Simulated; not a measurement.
# Cr2Se2, PBE: a self-consistent calculation at fixed positions

Program: an electronic-structure code (development build), plane waves with its own PAW datasets. The cell is a known structure type with other elements put in, at an estimated volume. It was generated, and needn't be a real material.

## Input

Lengths are in Å, energies in eV and positions fractional. Keys for the starting density, mixing and convergence are left out.

```yaml
crystal:
  lattice:
    - [5.5231579, 2.76157895, 2.76157895]
    - [2.76157895, 5.5231579, 2.76157895]
    - [2.76157895, 2.76157895, 5.5231579]
  atoms:
    - { symbol: Cr, position: [0.0, 0.0, 0.0], spin: 4.0 }
    - { symbol: Cr, position: [0.5, 0.5, 0.5], spin: 4.0 }
    - { symbol: Se, position: [0.25, 0.25, 0.25] }
    - { symbol: Se, position: [0.75, 0.75, 0.75] }
kpoints:
  mp_grid: { grid: [5, 5, 5], shift: [0.5, 0.5, 0.5] }
magnetization:
  spin_polarized: true
scf:
  occupations: { method: fermi_dirac, width: 0.0976 }
hamiltonian:
  pseudopotentials: { kind: paw }
  xc: pbe
basis:
  ecutwfc: 420
```

## Result

- Free energy: -17694.5581 eV per cell, -4423.6395 eV per atom (its zero depends on the PAW datasets)
- Energy extrapolated to zero smearing: -17694.5276 eV per cell
- Valence electrons: 60
- k-points at the start of the run: 19
- Spin: collinear
- Total spin moment of the cell: about 8.0 μB

Electrons near each atom are the smooth valence density's integral over a sphere (radii in Å: Cr 1.40, Se 1.40). The spheres may overlap, only waves up to 11 Å⁻¹ are summed, and the values aren't ionic charges. The spin moments are the program's own, from other spheres that don't overlap.

| Atom | Electrons | Spin moment, μB |
|---|---|---|
| Cr 1 | 12.84 | 3.71 |
| Cr 2 | 12.84 | 3.71 |
| Se 3 | 15.05 | -0.10 |
| Se 4 | 15.05 | -0.10 |

Long-wave Fourier components of the smooth valence density, as the integral over the cell of the density times exp(-iG·r), in electrons:

| h k l | d, Å | Re | Im |
|---|---|---|---|
| 0 1 1 | 3.189 | -3.19 | 0.00 |
| 1 0 1 | 3.189 | -3.19 | 0.00 |
| 1 1 0 | 3.189 | -3.19 | 0.00 |
| 2 2 2 | 3.189 | -3.19 | 0.00 |
| 1 1 2 | 2.762 | 38.3 | 0.00 |
| 1 2 1 | 2.762 | 38.3 | 0.00 |
| 2 1 1 | 2.762 | 38.3 | 0.00 |
| 3 3 2 | 1.953 | 28.2 | 0.00 |
| 0 1 -1 | 1.953 | 28.2 | 0.00 |
| 1 0 -1 | 1.953 | 28.2 | 0.00 |
| 1 -1 0 | 1.953 | 28.2 | 0.00 |
| 2 3 3 | 1.953 | 28.2 | 0.00 |
| 3 2 3 | 1.953 | 28.2 | 0.00 |
| 1 2 3 | 1.665 | -1.94 | 0.00 |

This state isn't known to be the ground state.
